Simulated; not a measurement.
# YKCl2, PBE: a self-consistent calculation at fixed positions

Program: an electronic-structure code (development build), plane waves with its own PAW datasets. The cell is a known structure type with other elements put in, then strained and with its atoms displaced. It was generated, and needn't be a real material.

## Input

Lengths are in Å, energies in eV and positions fractional. Keys for the starting density, mixing and convergence are left out.

```yaml
crystal:
  lattice:
    - [4.085971, -0.092428, 0.065934]
    - [-2.123031, 3.564329, -0.130826]
    - [0.172959, -2.550371, 7.776304]
  atoms:
    - { symbol: "Y", position: [0.505821, 0.989806, 0.488126] }
    - { symbol: K, position: [0.992244, 0.008736, 0.003329] }
    - { symbol: Cl, position: [0.229463, 0.485168, 0.701284] }
    - { symbol: Cl, position: [0.760952, 0.550413, 0.300507] }
kpoints:
  mp_grid: { grid: [5, 5, 3], shift: [0.0, 0.0, 0.0] }
magnetization:
  spin_polarized: false
scf:
  occupations: { method: fermi_dirac }
  lower_state_search: "off"
hamiltonian:
  pseudopotentials: { kind: paw }
  xc: pbe
basis:
  ecutwfc: 420
```

## Result

- Free energy: -7550.8414 eV per cell, -1887.7103 eV per atom (its zero depends on the PAW datasets)
- Energy extrapolated to zero smearing: -7550.7905 eV per cell
- Valence electrons: 34
- k-points at the start of the run: 38
- Spin: not polarised

Electrons near each atom are the smooth valence density's integral over a sphere (radii in Å: Y 1.40, K 1.40, Cl 1.28). The spheres may overlap, only waves up to 11 Å⁻¹ are summed, and the values aren't ionic charges.

| Atom | Electrons |
|---|---|
| Y 1 | 8.93 |
| K 2 | 7.84 |
| Cl 3 | 6.24 |
| Cl 4 | 6.28 |

Long-wave Fourier components of the smooth valence density, as its integral over the cell times exp(-iG·r), in electrons:

| h k l | d, Å | Re | Im |
|---|---|---|---|
| 0 0 1 | 7.700 | -5.43 | -0.87 |
| 0 0 2 | 3.850 | 5.18 | 0.85 |
| 1 -1 0 | 3.527 | 0.38 | 1.40 |
| 0 1 -1 | 3.500 | 0.43 | -0.19 |
| 1 -1 1 | 3.489 | 3.65 | -0.83 |
| 1 0 0 | 3.424 | 0.40 | 0.49 |
| 1 0 -1 | 3.318 | 3.46 | -0.57 |
| 0 1 0 | 3.311 | 3.52 | 0.97 |
| 0 1 -2 | 3.074 | 17.1 | -1.19 |
| 1 -1 -1 | 2.983 | 16.4 | 0.62 |
| 1 0 1 | 2.969 | 16.5 | 0.49 |
| 1 -1 2 | 2.916 | 3.04 | 0.52 |
| 1 0 -2 | 2.772 | 3.03 | 1.43 |
| 0 1 1 | 2.727 | 2.88 | -1.34 |

This state isn't known to be the ground state.
